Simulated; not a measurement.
# Ge4Ru2Tb4, r2SCAN: a self-consistent calculation at fixed positions

Program: an electronic-structure code (development build), plane waves with its own PAW datasets. The cell is strained, with displaced atoms. It was generated, and needn't be a real material.

## Input

Lengths are in Å, energies in eV and positions fractional. Keys for the starting density, mixing and convergence are left out.

```yaml
crystal:
  lattice:
    - [-0.069364, 4.195165, -0.024319]
    - [5.393462, -2.185093, 0.011707]
    - [-0.571882, 2.157346, -8.866039]
  atoms:
    - { symbol: Ge, position: [0.173028, 0.233306, 0.941639] }
    - { symbol: Ge, position: [0.864334, 0.767226, 0.081814] }
    - { symbol: Ru, position: [0.772397, 0.400557, 0.850408] }
    - { symbol: Ru, position: [0.234927, 0.554316, 0.113166] }
    - { symbol: Tb, position: [0.306333, 0.227554, 0.583405] }
    - { symbol: Tb, position: [0.672707, 0.772819, 0.4048] }
    - { symbol: Tb, position: [0.495371, 0.805799, 0.811066] }
    - { symbol: Tb, position: [0.518413, 0.165177, 0.161394] }
    - { symbol: Ge, position: [0.976146, 0.647273, 0.635409] }
    - { symbol: Ge, position: [0.958451, 0.345154, 0.363592] }
kpoints:
  mp_grid: { grid: [5, 4, 2], shift: [0.0, 0.5, 0.5] }
magnetization:
  spin_polarized: false
scf:
  occupations: { method: fermi_dirac }
  lower_state_search: standard
hamiltonian:
  pseudopotentials: { kind: paw }
  xc: r2scan
basis:
  ecutwfc: 500
```

## Result

- Free energy: -68804.7936 eV per cell, -6880.4794 eV per atom (its zero depends on the PAW datasets)
- Energy extrapolated to zero smearing: -68804.5634 eV per cell
- Valence electrons: 164
- k-points at the start of the run: 20
- Spin: not polarised

Electrons near each atom are the smooth valence density's integral over a sphere (radii in Å: Ge 1.40, Ru 1.40, Tb 1.40). The spheres may overlap, only waves up to 11 Å⁻¹ are summed, and the values aren't ionic charges.

| Atom | Electrons |
|---|---|
| Ge 1 | 13.62 |
| Ge 2 | 13.32 |
| Ru 3 | 15.37 |
| Ru 4 | 15.51 |
| Tb 5 | 16.85 |
| Tb 6 | 16.85 |
| Tb 7 | 16.93 |
| Tb 8 | 16.94 |
| Ge 9 | 13.35 |
| Ge 10 | 13.21 |

Long-wave Fourier components of the smooth valence density, as its integral over the cell times exp(-iG·r), in electrons:

| h k l | d, Å | Re | Im |
|---|---|---|---|
| 0 0 1 | 8.854 | 12.9 | 0.79 |
| 0 1 0 | 5.347 | -17.7 | -2.56 |
| 0 1 -1 | 4.704 | 2.25 | 0.16 |
| 0 1 1 | 4.460 | -5.36 | -5.46 |
| 0 0 2 | 4.427 | 4.92 | -4.76 |
| 1 -1 1 | 3.880 | 0.65 | 1.38 |
| 1 -1 0 | 3.826 | 2.28 | 0.81 |
| 1 0 0 | 3.782 | -1.66 | 3.47 |
| 1 0 1 | 3.765 | 2.20 | -5.95 |
| 0 1 -2 | 3.515 | -1.77 | -4.50 |
| 1 -1 2 | 3.332 | -4.78 | -3.32 |
| 0 1 2 | 3.313 | 1.49 | -5.79 |
| 1 0 -1 | 3.248 | -10.0 | -3.79 |
| 1 -1 -1 | 3.232 | -14.4 | 0.49 |

This state isn't known to be the ground state.
